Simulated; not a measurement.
# NiO2H2, a composed functional: a self-consistent calculation at fixed positions

Program: an electronic-structure code (development build), plane waves with its own PAW datasets. The cell is a known structure type with other elements put in, at an estimated volume. It was generated, and needn't be a real material.

## Input

Lengths are in Å, energies in eV and positions fractional. Keys for the starting density, mixing and convergence are left out.

```yaml
crystal:
  lattice:
    - [2.989209, 0.0, 0.0]
    - [-1.494604, 2.588731, 0.0]
    - [0.0, 0.0, 4.505199]
  atoms:
    - { symbol: Ni, position: [0.0, 0.0, 0.0], spin: 2.0 }
    - { symbol: O, position: [0.3333, 0.6667, 0.7806] }
    - { symbol: O, position: [0.6667, 0.3333, 0.2194] }
    - { symbol: H, position: [0.3569, 0.6431, 0.5805] }
    - { symbol: H, position: [0.6431, 0.3569, 0.4195] }
kpoints:
  mp_grid: { grid: [4, 4, 2], shift: [0, 0, 0] }
magnetization:
  spin_polarized: true
scf:
  occupations: { method: fermi_dirac, width: 0.0542 }
hamiltonian:
  pseudopotentials: { kind: paw }
  xc:
    exchange: pbe
    correlation: pbe
    exx: { coeff: 0.288, omega: 0.205 }
basis:
  ecutwfc: 420
```

## Result

The hybrid ran on the mesh above. Its free energy and density were then corrected to a 7×7×4 mesh, by adding the change that a PBE run showed between the two meshes.

- Free energy: -7004.5736 eV per cell, -1400.9147 eV per atom (its zero depends on the PAW datasets)
- Valence electrons: 32
- k-points at the start of the run: 14
- Spin: collinear
- Total spin moment of the cell: about 2.0 μB

Electrons near each atom are the smooth valence density's integral over a sphere (radii in Å: Ni 1.38, O 0.95, H 0.66). The spheres may overlap, only waves up to 11 Å⁻¹ are summed, and the values aren't ionic charges. The spin moments are the program's own, from other spheres that don't overlap.

| Atom | Electrons | Spin moment, μB |
|---|---|---|
| Ni 1 | 18.10 | 1.72 |
| O 2 | 6.03 | 0.05 |
| O 3 | 6.03 | 0.05 |
| H 4 | 1.23 | 0.00 |
| H 5 | 1.23 | 0.00 |

Long-wave Fourier components of the smooth valence density, as its integral over the cell times exp(-iG·r), in electrons:

| h k l | d, Å | Re | Im |
|---|---|---|---|
| 0 0 1 | 4.505 | 16.4 | 0.00 |
| 1 0 0 | 2.589 | 7.90 | 0.00 |
| 0 1 0 | 2.589 | 7.90 | 0.00 |
| 1 -1 0 | 2.589 | 8.25 | 0.00 |
| 0 0 2 | 2.253 | 5.09 | 0.00 |
| 0 1 1 | 2.245 | 4.86 | 0.00 |
| 0 1 -1 | 2.245 | 17.5 | 0.00 |
| 1 0 1 | 2.245 | 17.5 | 0.00 |
| 1 0 -1 | 2.245 | 4.86 | 0.00 |
| 1 -1 1 | 2.245 | 4.56 | 0.00 |
| 1 -1 -1 | 2.245 | 17.4 | 0.00 |
| 1 0 2 | 1.699 | 12.2 | 0.00 |
| 1 0 -2 | 1.699 | 10.0 | 0.00 |
| 0 1 2 | 1.699 | 10.0 | 0.00 |

This state isn't known to be the ground state.
